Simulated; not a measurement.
# F6DyAg, r2SCAN: a self-consistent calculation at fixed positions

Program: an electronic-structure code (development build), plane waves with its own PAW datasets. The cell is a known structure type with other elements put in, at an estimated volume. It was generated, and needn't be a real material.

## Input

Lengths are in Å, energies in eV and positions fractional. Keys for the starting density, mixing and convergence are left out.

```yaml
crystal:
  lattice:
    - [5.422983, 0.0, 0.0]
    - [-2.585628, 4.768084, 0.0]
    - [-0.13219, -3.149775, 5.062953]
  atoms:
    - { symbol: F, position: [0.5802, 0.4397, 0.7236] }
    - { symbol: F, position: [0.4198, 0.5603, 0.2764] }
    - { symbol: Dy, position: [0.5, 0.0, 0.5] }
    - { symbol: F, position: [0.2685, 0.8775, 0.7277] }
    - { symbol: F, position: [0.7315, 0.1225, 0.2723] }
    - { symbol: F, position: [0.8632, 0.1258, 0.7329] }
    - { symbol: F, position: [0.1368, 0.8742, 0.2671] }
    - { symbol: Ag, position: [0.0, 0.0, 0.0] }
kpoints:
  mp_grid: { grid: [4, 5, 4], shift: [0.5, 0.0, 0.5] }
magnetization:
  spin_polarized: false
scf:
  occupations: { method: fermi_dirac, width: 0.1048 }
  lower_state_search: standard
hamiltonian:
  pseudopotentials: { kind: paw }
  xc: r2scan
basis:
  ecutwfc: 500
```

## Result

- Free energy: -23078.1356 eV per cell, -2884.7670 eV per atom (its zero depends on the PAW datasets)
- Energy extrapolated to zero smearing: -23078.0449 eV per cell
- Valence electrons: 81
- k-points at the start of the run: 40
- Spin: not polarised

Electrons near each atom are the smooth valence density's integral over a sphere (radii in Å: F 0.96, Dy 1.40, Ag 1.40). The spheres may overlap, only waves up to 11 Å⁻¹ are summed, and the values aren't ionic charges.

| Atom | Electrons |
|---|---|
| F 1 | 6.74 |
| F 2 | 6.74 |
| Dy 3 | 18.78 |
| F 4 | 6.72 |
| F 5 | 6.72 |
| F 6 | 6.72 |
| F 7 | 6.72 |
| Ag 8 | 17.62 |

Long-wave Fourier components of the smooth valence density, as its integral over the cell times exp(-iG·r), in electrons:

| h k l | d, Å | Re | Im |
|---|---|---|---|
| 0 0 1 | 5.063 | -5.58 | 0.00 |
| 0 1 -1 | 4.542 | -5.30 | 0.00 |
| 1 0 0 | 4.541 | -4.49 | 0.00 |
| 1 -1 0 | 4.469 | -2.88 | 0.00 |
| 0 1 0 | 4.049 | 35.5 | 0.00 |
| 1 0 -1 | 4.048 | 33.6 | 0.00 |
| 1 -1 1 | 3.952 | 34.2 | 0.00 |
| 0 1 -2 | 2.962 | 20.2 | 0.00 |
| 1 0 1 | 2.962 | 23.1 | 0.00 |
| 1 -1 -1 | 2.960 | 20.5 | 0.00 |
| 1 1 -1 | 2.774 | 11.1 | 0.00 |
| 1 -2 1 | 2.711 | 8.79 | 0.00 |
| 2 -1 0 | 2.710 | 7.44 | 0.00 |
| 0 1 1 | 2.569 | 3.68 | 0.00 |

This state isn't known to be the ground state.
